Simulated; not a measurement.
# Cs3GaF5, a composed functional: a self-consistent calculation at fixed positions

Program: an electronic-structure code (development build), plane waves with its own PAW datasets. The cell is a crystal's, with a point defect. It was generated, and needn't be a real material.

## Input

Lengths are in Å, energies in eV and positions fractional. Keys for the starting density, mixing and convergence are left out.

```yaml
crystal:
  lattice:
    - [0.011687, 4.636788, 4.638971]
    - [4.5996, 0.050431, 4.600226]
    - [4.613596, 4.612039, 0.036436]
  atoms:
    - { symbol: Cs, position: [0.781449, 0.74698, 0.744091] }
    - { symbol: Cs, position: [0.270624, 0.195619, 0.273655] }
    - { symbol: Cs, position: [0.975443, 0.038089, 0.996661] }
    - { symbol: Ga, position: [0.54362, 0.488248, 0.468616] }
    - { symbol: F, position: [0.293725, 0.713682, 0.680052] }
    - { symbol: F, position: [0.712233, 0.271208, 0.72258] }
    - { symbol: F, position: [0.642018, 0.332445, 0.304276] }
    - { symbol: F, position: [0.667969, 0.704947, 0.345114] }
    - { symbol: F, position: [0.272255, 0.331793, 0.736949] }
kpoints:
  mp_grid: { grid: [4, 4, 4], shift: [0.0, 0.5, 0.5] }
magnetization:
  spin_polarized: false
scf:
  occupations: { method: fermi_dirac }
  lower_state_search: "off"
hamiltonian:
  pseudopotentials: { kind: paw }
  xc: { exchange: { rpw86: 0.14, slater: 0.86 }, correlation: lda }
basis:
  ecutwfc: 420
```

## Result

- Free energy: -24356.3784 eV per cell, -2706.2643 eV per atom (its zero depends on the PAW datasets)
- Energy extrapolated to zero smearing: -24356.3408 eV per cell
- Valence electrons: 75
- k-points at the start of the run: 32
- Spin: not polarised

Electrons near each atom are the smooth valence density's integral over a sphere (radii in Å: Cs 1.40, Ga 1.40, F 0.96). The spheres may overlap, only waves up to 11 Å⁻¹ are summed, and the values aren't ionic charges.

| Atom | Electrons |
|---|---|
| Cs 1 | 6.67 |
| Cs 2 | 6.68 |
| Cs 3 | 6.75 |
| Ga 4 | 15.03 |
| F 5 | 6.68 |
| F 6 | 6.71 |
| F 7 | 6.93 |
| F 8 | 6.84 |
| F 9 | 6.68 |

Long-wave Fourier components of the smooth valence density, as its integral over the cell times exp(-iG·r), in electrons:

| h k l | d, Å | Re | Im |
|---|---|---|---|
| 1 1 1 | 5.350 | -16.7 | 6.51 |
| 1 0 0 | 5.332 | -15.9 | 7.97 |
| 0 0 1 | 5.294 | -16.3 | 5.47 |
| 0 1 0 | 5.272 | -13.9 | -6.99 |
| 1 1 0 | 4.601 | 14.9 | -2.01 |
| 0 1 1 | 4.601 | 14.1 | -3.29 |
| 1 0 1 | 4.599 | 24.6 | 2.26 |
| 2 1 1 | 3.280 | 16.4 | -2.99 |
| 1 1 2 | 3.262 | 15.9 | -7.83 |
| 1 0 -1 | 3.254 | 8.85 | -9.09 |
| 1 2 1 | 3.252 | 8.12 | 4.11 |
| 1 -1 0 | 3.243 | 16.8 | -5.27 |
| 0 1 -1 | 3.226 | 16.3 | -2.19 |
| 2 1 2 | 2.790 | -8.15 | -2.95 |

This state isn't known to be the ground state.
